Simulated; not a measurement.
# Gd2Mg4, PBE: a self-consistent calculation at fixed positions

Program: an electronic-structure code (development build), plane waves with its own PAW datasets. The cell matches entry 1522432 of the Crystallography Open Database, at 0.968 times its volume per atom.

## Input

Lengths are in Å, energies in eV and positions fractional. Keys for the starting density, mixing and convergence are left out.

```yaml
crystal:
  lattice:
    - [0.0, 4.24107832, 4.24107832]
    - [4.24107832, 0.0, 4.24107832]
    - [4.24107832, 4.24107832, 0.0]
  atoms:
    - { symbol: Gd, position: [0.0, 0.0, 0.0], spin: 7.0 }
    - { symbol: Gd, position: [0.25, 0.25, 0.25], spin: -7.0 }
    - { symbol: Mg, position: [0.625, 0.625, 0.625] }
    - { symbol: Mg, position: [0.125, 0.625, 0.625] }
    - { symbol: Mg, position: [0.625, 0.625, 0.125] }
    - { symbol: Mg, position: [0.625, 0.125, 0.625] }
kpoints:
  mp_grid: { grid: [4, 4, 4], shift: [0.0, 0.0, 0.0] }
magnetization:
  spin_polarized: true
scf:
  occupations: { method: fermi_dirac, width: 0.0244 }
hamiltonian:
  pseudopotentials: { kind: paw }
  xc: pbe
basis:
  ecutwfc: 420
```

## Result

- Free energy: -26360.1651 eV per cell, -4393.3608 eV per atom (its zero depends on the PAW datasets)
- Energy extrapolated to zero smearing: -26360.1602 eV per cell
- Valence electrons: 76
- k-points at the start of the run: 8
- Spin: collinear
- Total spin moment of the cell: about 0.0 μB

Electrons near each atom are the smooth valence density's integral over a sphere (radii in Å: Gd 1.40, Mg 1.40). The spheres may overlap, only waves up to 11 Å⁻¹ are summed, and the values aren't ionic charges. The spin moments are the program's own, from other spheres that don't overlap.

| Atom | Electrons | Spin moment, μB |
|---|---|---|
| Gd 1 | 15.66 | 7.13 |
| Gd 2 | 15.66 | -7.13 |
| Mg 3 | 8.97 | 0.00 |
| Mg 4 | 8.97 | 0.00 |
| Mg 5 | 8.97 | 0.00 |
| Mg 6 | 8.97 | 0.00 |

Long-wave Fourier components of the smooth valence density, as its integral over the cell times exp(-iG·r), in electrons:

| h k l | d, Å | Re | Im |
|---|---|---|---|
| 0 0 1 | 4.897 | 2.08 | -2.08 |
| 0 1 0 | 4.897 | 2.08 | -2.08 |
| 1 0 0 | 4.897 | 2.08 | -2.08 |
| 1 1 1 | 4.897 | 2.08 | 2.08 |
| 0 1 -1 | 2.999 | 20.6 | 0.00 |
| 1 0 -1 | 2.999 | 20.6 | 0.00 |
| 1 1 2 | 2.999 | 20.6 | 0.00 |
| 1 2 1 | 2.999 | 20.6 | 0.00 |
| 1 -1 0 | 2.999 | 20.6 | 0.00 |
| 2 1 1 | 2.999 | 20.6 | 0.00 |
| 0 1 2 | 2.558 | 18.3 | 18.3 |
| 0 2 1 | 2.558 | 18.3 | 18.3 |
| 1 0 2 | 2.558 | 18.3 | 18.3 |
| 1 1 -1 | 2.558 | 18.3 | -18.3 |

This state isn't known to be the ground state.
